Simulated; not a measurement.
# YCoF6, r2SCAN: a self-consistent calculation at fixed positions

Program: an electronic-structure code (development build), plane waves with its own PAW datasets. The cell is a known structure type with other elements put in, at an estimated volume. It was generated, and needn't be a real material.

## Input

Lengths are in Å, energies in eV and positions fractional. Keys for the starting density, mixing and convergence are left out.

```yaml
crystal:
  lattice:
    - [3.46369284, 1.99976594, 2.17268597]
    - [-3.46369284, 1.99976594, 2.17268597]
    - [0.0, -3.99953187, 2.17268597]
  atoms:
    - { symbol: "Y", position: [0.5, 0.5, 0.5] }
    - { symbol: Co, position: [0.0, 0.0, 0.0] }
    - { symbol: F, position: [0.276, 0.916, 0.276] }
    - { symbol: F, position: [0.276, 0.276, 0.916] }
    - { symbol: F, position: [0.916, 0.276, 0.276] }
    - { symbol: F, position: [0.724, 0.084, 0.724] }
    - { symbol: F, position: [0.084, 0.724, 0.724] }
    - { symbol: F, position: [0.724, 0.724, 0.084] }
kpoints:
  mp_grid: { grid: [4, 4, 4], shift: [0.5, 0.5, 0.5] }
magnetization:
  spin_polarized: false
scf:
  occupations: { method: fermi_dirac, width: 0.0151 }
  lower_state_search: "off"
hamiltonian:
  pseudopotentials: { kind: paw }
  xc: r2scan
basis:
  ecutwfc: 500
```

## Result

- Free energy: -13857.0305 eV per cell, -1732.1288 eV per atom (its zero depends on the PAW datasets)
- Energy extrapolated to zero smearing: -13857.0305 eV per cell
- Valence electrons: 70
- k-points at the start of the run: 10
- Spin: not polarised

Electrons near each atom are the smooth valence density's integral over a sphere (radii in Å: Y 1.40, Co 1.39, F 0.96). The spheres may overlap, only waves up to 11 Å⁻¹ are summed, and the values aren't ionic charges.

| Atom | Electrons |
|---|---|
| Y 1 | 8.33 |
| Co 2 | 19.44 |
| F 3 | 6.79 |
| F 4 | 6.79 |
| F 5 | 6.79 |
| F 6 | 6.79 |
| F 7 | 6.79 |
| F 8 | 6.79 |

Long-wave Fourier components of the smooth valence density, as its integral over the cell times exp(-iG·r), in electrons:

| h k l | d, Å | Re | Im |
|---|---|---|---|
| 0 0 1 | 4.414 | 14.0 | 0.00 |
| 0 1 0 | 4.414 | 14.0 | 0.00 |
| 1 0 0 | 4.414 | 14.0 | 0.00 |
| 0 1 -1 | 3.464 | 15.7 | 0.00 |
| 1 0 -1 | 3.464 | 15.7 | 0.00 |
| 1 -1 0 | 3.464 | 15.7 | 0.00 |
| 0 1 1 | 2.864 | 14.4 | 0.00 |
| 1 0 1 | 2.864 | 14.4 | 0.00 |
| 1 1 0 | 2.864 | 14.4 | 0.00 |
| 1 -1 1 | 2.725 | 18.3 | 0.00 |
| 1 -1 -1 | 2.725 | 18.3 | 0.00 |
| 1 1 -1 | 2.725 | 18.3 | 0.00 |
| 0 0 2 | 2.207 | 1.39 | 0.00 |
| 0 2 0 | 2.207 | 1.39 | 0.00 |

This state isn't known to be the ground state.
